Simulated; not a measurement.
# Ca2C, r2SCAN: a self-consistent calculation at fixed positions

Program: an electronic-structure code (development build), plane waves with its own PAW datasets. The cell is a known structure type with other elements put in, then strained and with its atoms displaced. It was generated, and needn't be a real material.

## Input

Lengths are in Å, energies in eV and positions fractional. Keys for the starting density, mixing and convergence are left out.

```yaml
crystal:
  lattice:
    - [0.009737, 2.924688, 3.202759]
    - [3.082209, -0.018478, 3.230974]
    - [3.037501, 2.908194, 0.026231]
  atoms:
    - { symbol: Ca, position: [0.25917, 0.214271, 0.263012] }
    - { symbol: Ca, position: [0.803827, 0.710261, 0.748994] }
    - { symbol: C, position: [0.997131, 0.970557, 0.011909] }
kpoints:
  mp_grid: { grid: [5, 5, 5], shift: [0.0, 0.0, 0.5] }
magnetization:
  spin_polarized: false
scf:
  occupations: { method: methfessel_paxton, width: 0.0982 }
  lower_state_search: "off"
hamiltonian:
  pseudopotentials: { kind: paw }
  xc: r2scan
basis:
  ecutwfc: 500
```

## Result

- Free energy: -3894.1048 eV per cell, -1298.0349 eV per atom (its zero depends on the PAW datasets)
- Energy extrapolated to zero smearing: -3894.1048 eV per cell
- Valence electrons: 24
- k-points at the start of the run: 63
- Spin: not polarised

Electrons near each atom are the smooth valence density's integral over a sphere (radii in Å: Ca 1.40, C 1.06). The spheres may overlap, only waves up to 11 Å⁻¹ are summed, and the values aren't ionic charges.

| Atom | Electrons |
|---|---|
| Ca 1 | 8.62 |
| Ca 2 | 8.63 |
| C 3 | 3.55 |

Long-wave Fourier components of the smooth valence density, as its integral over the cell times exp(-iG·r), in electrons:

| h k l | d, Å | Re | Im |
|---|---|---|---|
| 0 1 0 | 3.562 | 2.84 | 0.51 |
| 1 1 1 | 3.532 | 1.94 | 0.40 |
| 1 0 0 | 3.522 | 4.76 | -0.26 |
| 0 0 1 | 3.495 | 2.44 | -0.21 |
| 1 1 0 | 3.203 | -9.08 | 0.08 |
| 0 1 1 | 3.054 | -8.67 | -1.97 |
| 1 0 1 | 2.925 | -8.30 | 2.42 |
| 1 2 1 | 2.230 | 9.41 | 2.41 |
| 1 0 -1 | 2.192 | 9.29 | -1.15 |
| 0 1 -1 | 2.161 | 8.97 | 2.52 |
| 2 1 1 | 2.160 | 8.97 | -1.32 |
| 1 -1 0 | 2.125 | 8.29 | -3.48 |
| 1 1 2 | 2.100 | 8.89 | -0.21 |
| 1 2 0 | 1.918 | 0.03 | 0.11 |

This state isn't known to be the ground state.
